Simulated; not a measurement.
# HfC, a composed functional: a self-consistent calculation at fixed positions

Program: an electronic-structure code (development build), plane waves with its own PAW datasets. The cell is a slab in vacuum. It was generated, and needn't be a real material.

## Input

Lengths are in Å, energies in eV and positions fractional. Keys for the starting density, mixing and convergence are left out.

```yaml
crystal:
  lattice:
    - [4.503863, 0.0, 0.0]
    - [0.006847, 3.172803, 0.0]
    - [0.0, 0.0, 17.0507765]
  atoms:
    - { symbol: Hf, position: [0.257933, 0.257857, 0.50148898] }
    - { symbol: C, position: [0.756107, 0.238962, 0.49851102] }
kpoints:
  mp_grid: { grid: [4, 6, 1], shift: [0.0, 0.5, 0.0] }
magnetization:
  spin_polarized: false
scf:
  occupations: { method: cold, width: 0.0884 }
  lower_state_search: "off"
hamiltonian:
  pseudopotentials: { kind: paw }
  xc: { exchange: { slater: 0.3, rpw86: 0.7 }, correlation: pbesol }
efield:
  axis: 3
  dipole_correction: true
basis:
  ecutwfc: 420
```

## Result

- Free energy: -15931.8216 eV per cell, -7965.9108 eV per atom (its zero depends on the PAW datasets)
- Energy extrapolated to zero smearing: -15931.8194 eV per cell
- Valence electrons: 30
- k-points at the start of the run: 12
- Spin: not polarised

Electrons near each atom are the smooth valence density's integral over a sphere (radii in Å: Hf 1.40, C 1.06). The spheres may overlap, only waves up to 11 Å⁻¹ are summed, and the values aren't ionic charges.

| Atom | Electrons |
|---|---|
| Hf 1 | 23.81 |
| C 2 | 3.36 |

Long-wave Fourier components of the smooth valence density, as its integral over the cell times exp(-iG·r), in electrons:

| h k l | d, Å | Re | Im |
|---|---|---|---|
| 0 0 1 | 17.051 | -29.5 | 0.20 |
| 0 0 2 | 8.525 | 28.2 | -0.38 |
| 0 0 3 | 5.684 | -26.2 | 0.54 |
| 1 0 0 | 4.504 | -0.92 | -17.6 |
| 1 0 1 | 4.354 | 1.13 | 17.4 |
| 1 0 -1 | 4.354 | 0.69 | 17.4 |
| 0 0 4 | 4.263 | 23.9 | -0.67 |
| 1 0 2 | 3.982 | -1.31 | -17.0 |
| 1 0 -2 | 3.982 | -0.46 | -17.0 |
| 1 0 3 | 3.530 | 1.45 | 16.3 |
| 1 0 -3 | 3.530 | 0.24 | 16.4 |
| 0 0 5 | 3.410 | -21.5 | 0.77 |
| 0 1 0 | 3.173 | -0.68 | -20.2 |
| 0 1 1 | 3.119 | 0.81 | 20.0 |

This state isn't known to be the ground state.
